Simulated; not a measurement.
# OsClLi, HSE06: a self-consistent calculation at fixed positions

Program: an electronic-structure code (development build), plane waves with its own PAW datasets. The cell is a known structure type with other elements put in, at an estimated volume. It was generated, and needn't be a real material.

## Input

Lengths are in Å, energies in eV and positions fractional. Keys for the starting density, mixing and convergence are left out.

```yaml
crystal:
  lattice:
    - [2.22245, 3.849392, 0.0]
    - [-2.22245, 3.849392, 0.0]
    - [0.0, 0.0, 4.187053]
  atoms:
    - { symbol: Os, position: [0.6667, 0.6666, 0.0], spin: 2.0 }
    - { symbol: Cl, position: [0.6667, 0.6666, 0.5] }
    - { symbol: Li, position: [0.0, 0.0, 0.5] }
kpoints:
  mp_grid: { grid: [5, 5, 4], shift: [0, 0, 0] }
magnetization:
  spin_polarized: true
scf:
  occupations: { method: fermi_dirac, width: 0.0815 }
hamiltonian:
  pseudopotentials: { kind: paw }
  xc: hse06
basis:
  ecutwfc: 420
```

## Result

- Free energy: -12667.7331 eV per cell, -4222.5777 eV per atom (its zero depends on the PAW datasets)
- Energy extrapolated to zero smearing: -12667.7329 eV per cell
- Valence electrons: 26
- k-points at the start of the run: 27
- Spin: collinear
- Total spin moment of the cell: about 1.0 μB

Electrons near each atom are the smooth valence density's integral over a sphere (radii in Å: Os 1.40, Cl 1.28, Li 1.40). The spheres may overlap, only waves up to 11 Å⁻¹ are summed, and the values aren't ionic charges. The spin moments are the program's own, from other spheres that don't overlap.

| Atom | Electrons | Spin moment, μB |
|---|---|---|
| Os 1 | 15.09 | 0.60 |
| Cl 2 | 6.86 | -0.01 |
| Li 3 | 2.45 | -0.01 |

Long-wave Fourier components of the smooth valence density, as its integral over the cell times exp(-iG·r), in electrons:

| h k l | d, Å | Re | Im |
|---|---|---|---|
| 0 0 1 | 4.187 | 5.07 | 0.00 |
| 0 1 0 | 3.849 | -5.82 | 13.6 |
| 1 0 0 | 3.849 | -5.82 | 13.6 |
| 1 1 0 | 3.849 | -5.82 | -13.6 |
| 0 1 1 | 2.834 | -4.44 | 4.67 |
| 0 1 -1 | 2.834 | -4.44 | 4.67 |
| 1 0 1 | 2.834 | -4.45 | 4.67 |
| 1 0 -1 | 2.834 | -4.45 | 4.67 |
| 1 1 1 | 2.834 | -4.45 | -4.67 |
| 1 1 -1 | 2.834 | -4.45 | -4.67 |
| 1 2 0 | 2.222 | 9.70 | 0.01 |
| 1 -1 0 | 2.222 | 9.70 | -0.01 |
| 2 1 0 | 2.222 | 9.51 | 0.00 |
| 0 0 2 | 2.094 | 8.71 | 0.00 |

This state isn't known to be the ground state.
